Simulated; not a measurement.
# IrK2, r2SCAN: a self-consistent calculation at fixed positions

Program: an electronic-structure code (development build), plane waves with its own PAW datasets. The system is an isolated atom, molecule or cluster in a periodic box.

## Input

Lengths are in Å, energies in eV and positions fractional. Keys for the starting density, mixing and convergence are left out.

```yaml
crystal:
  lattice:
    - [8.029422, 0.0, 0.0]
    - [0.0, 10.345658, 0.0]
    - [0.0, 0.0, 9.740369]
  atoms:
    - { symbol: Ir, position: [0.436284801, 0.553343799, 0.640350932], spin: 1 }
    - { symbol: K, position: [0.470760169, 0.661392766, 0.359649068] }
    - { symbol: K, position: [0.563715199, 0.338607234, 0.462017975] }
kpoints:
  mp_grid: { grid: [1, 1, 1], shift: [0.0, 0.0, 0.0] }
magnetization:
  spin_polarized: true
scf:
  occupations: { method: fermi_dirac }
hamiltonian:
  pseudopotentials: { kind: paw }
  xc: r2scan
basis:
  ecutwfc: 500
```

## Result

- Free energy: -15028.0378 eV per cell, -5009.3459 eV per atom (its zero depends on the PAW datasets)
- Energy extrapolated to zero smearing: -15027.9721 eV per cell
- Valence electrons: 35
- k-points at the start of the run: 1
- Spin: collinear
- Total spin moment of the cell: about 2.3 μB

Electrons near each atom are the smooth valence density's integral over a sphere (radii in Å: Ir 1.40, K 1.40). The spheres may overlap, only waves up to 11 Å⁻¹ are summed, and the values aren't ionic charges. The spin moments are the program's own, from other spheres that don't overlap.

| Atom | Electrons | Spin moment, μB |
|---|---|---|
| Ir 1 | 15.58 | 1.57 |
| K 2 | 7.84 | 0.01 |
| K 3 | 7.83 | 0.01 |

Long-wave Fourier components of the smooth valence density, as its integral over the cell times exp(-iG·r), in electrons:

| h k l | d, Å | Re | Im |
|---|---|---|---|
| 0 1 0 | 10.346 | -24.4 | 5.40 |
| 0 0 1 | 9.740 | -23.5 | 4.52 |
| 1 0 0 | 8.029 | -29.7 | -4.61 |
| 0 1 1 | 7.092 | 15.4 | -8.48 |
| 0 1 -1 | 7.092 | 16.6 | 6.11 |
| 1 1 0 | 6.343 | 26.3 | -0.21 |
| 1 -1 0 | 6.343 | 15.3 | 9.74 |
| 1 0 1 | 6.196 | 24.4 | -1.67 |
| 1 0 -1 | 6.196 | 16.0 | 5.41 |
| 1 1 1 | 5.315 | -21.6 | 4.80 |
| 1 1 -1 | 5.315 | -14.1 | -7.23 |
| 1 -1 1 | 5.315 | -13.7 | 2.35 |
| 1 -1 -1 | 5.315 | -5.64 | -9.61 |
| 0 2 0 | 5.173 | 5.19 | -8.79 |

This state isn't known to be the ground state.
